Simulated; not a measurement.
# ErTe, a composed functional: a self-consistent calculation at fixed positions

Program: an electronic-structure code (development build), plane waves with its own PAW datasets. The cell is a known structure type with other elements put in, at an estimated volume. It was generated, and needn't be a real material.

## Input

Lengths are in Å, energies in eV and positions fractional. Keys for the starting density, mixing and convergence are left out.

```yaml
crystal:
  lattice:
    - [0.0, 3.155947, 3.155947]
    - [3.155947, 0.0, 3.155947]
    - [3.155947, 3.155947, 0.0]
  atoms:
    - { symbol: Er, position: [0.0, 0.0, 0.0] }
    - { symbol: Te, position: [0.5, 0.5, 0.5] }
kpoints:
  mp_grid: { grid: [3, 3, 3], shift: [0, 0, 0] }
magnetization:
  spin_polarized: false
scf:
  occupations: { method: fermi_dirac, width: 0.0744 }
hamiltonian:
  pseudopotentials: { kind: paw }
  xc:
    exchange: pbe
    correlation: pbe
    exx: { coeff: 0.447, omega: 0.325 }
basis:
  ecutwfc: 420
```

## Result

The hybrid ran on the mesh above. Its free energy and density were then corrected to a 5×5×5 mesh, by adding the change that a PBE run showed between the two meshes.

- Free energy: -19075.5560 eV per cell, -9537.7780 eV per atom (its zero depends on the PAW datasets)
- Valence electrons: 38
- Spin: not polarised

Electrons near each atom are the smooth valence density's integral over a sphere (radii in Å: Er 1.40, Te 1.40). The spheres may overlap, only waves up to 11 Å⁻¹ are summed, and the values aren't ionic charges.

| Atom | Electrons |
|---|---|
| Er 1 | 20.03 |
| Te 2 | 14.32 |

Long-wave Fourier components of the smooth valence density, as its integral over the cell times exp(-iG·r), in electrons:

| h k l | d, Å | Re | Im |
|---|---|---|---|
| 0 1 0 | 3.644 | 5.30 | 0.00 |
| 1 0 0 | 3.644 | 5.31 | 0.00 |
| 0 0 1 | 3.644 | 5.31 | 0.00 |
| 1 1 1 | 3.644 | 5.30 | 0.00 |
| 0 1 1 | 3.156 | 25.0 | 0.00 |
| 1 0 1 | 3.156 | 25.0 | 0.00 |
| 1 1 0 | 3.156 | 25.0 | 0.00 |
| 1 -1 0 | 2.232 | 18.5 | 0.00 |
| 0 1 -1 | 2.232 | 18.5 | 0.00 |
| 1 0 -1 | 2.232 | 18.5 | 0.00 |
| 1 2 1 | 2.232 | 18.6 | 0.00 |
| 2 1 1 | 2.232 | 18.5 | 0.00 |
| 1 1 2 | 2.232 | 18.5 | 0.00 |
| 0 2 1 | 1.903 | 4.35 | 0.00 |

A later search on this cell and these settings reached a lower state, so the state above isn't the ground state.
